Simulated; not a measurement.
# V2Ca2Pb2, ωPBEh: a self-consistent calculation at fixed positions

Program: an electronic-structure code (development build), plane waves with its own PAW datasets. The cell is a known structure type with other elements put in, then strained and with its atoms displaced. It was generated, and needn't be a real material.

## Input

Lengths are in Å, energies in eV and positions fractional. Keys for the starting density, mixing and convergence are left out.

```yaml
crystal:
  lattice:
    - [4.581823, -0.010157, 0.01138]
    - [-2.299708, 3.92039, -0.00183]
    - [0.017079, 0.00669, 6.84647]
  atoms:
    - { symbol: V, position: [0.309612, 0.67755, 0.260246] }
    - { symbol: V, position: [0.673081, 0.378, 0.735727] }
    - { symbol: Ca, position: [0.000299, 0.995528, 0.998415] }
    - { symbol: Ca, position: [0.005186, 0.010604, 0.488711] }
    - { symbol: Pb, position: [0.333379, 0.65785, 0.756767] }
    - { symbol: Pb, position: [0.670152, 0.340158, 0.251573] }
kpoints:
  mp_grid: { grid: [3, 3, 2], shift: [0, 0, 0] }
magnetization:
  spin_polarized: false
scf:
  occupations: { method: fermi_dirac }
hamiltonian:
  pseudopotentials: { kind: paw }
  xc: wpbeh
basis:
  ecutwfc: 420
```

## Result

The hybrid ran on the mesh above. Its free energy and density were then corrected to a 5×5×3 mesh, by adding the change that a PBE run showed between the two meshes.

- Free energy: -33251.6334 eV per cell, -5541.9389 eV per atom (its zero depends on the PAW datasets)
- Valence electrons: 74
- k-points at the start of the run: 10
- Spin: not polarised

Electrons near each atom are the smooth valence density's integral over a sphere (radii in Å: V 1.40, Ca 1.40, Pb 1.40). The spheres may overlap, only waves up to 11 Å⁻¹ are summed, and the values aren't ionic charges.

| Atom | Electrons |
|---|---|
| V 1 | 12.17 |
| V 2 | 12.17 |
| Ca 3 | 8.65 |
| Ca 4 | 8.69 |
| Pb 5 | 12.47 |
| Pb 6 | 12.48 |

Long-wave Fourier components of the smooth valence density, as its integral over the cell times exp(-iG·r), in electrons:

| h k l | d, Å | Re | Im |
|---|---|---|---|
| 0 0 1 | 6.846 | -1.40 | -0.57 |
| 1 -1 0 | 3.962 | -4.55 | -2.09 |
| 1 0 0 | 3.947 | -3.78 | -0.61 |
| 0 1 0 | 3.915 | -8.02 | 1.73 |
| 1 -1 1 | 3.434 | 0.80 | 3.85 |
| 1 0 1 | 3.427 | -1.16 | -1.77 |
| 1 -1 -1 | 3.425 | 0.24 | -3.13 |
| 0 0 2 | 3.423 | -22.7 | 1.46 |
| 1 0 -1 | 3.412 | 2.07 | 1.03 |
| 0 1 1 | 3.402 | 0.69 | -2.00 |
| 0 1 -1 | 3.396 | 0.72 | 4.01 |
| 1 -1 2 | 2.595 | 20.4 | 1.72 |
| 1 0 2 | 2.593 | 24.5 | 0.81 |
| 1 -1 -2 | 2.586 | 25.0 | 1.25 |

This state isn't known to be the ground state.
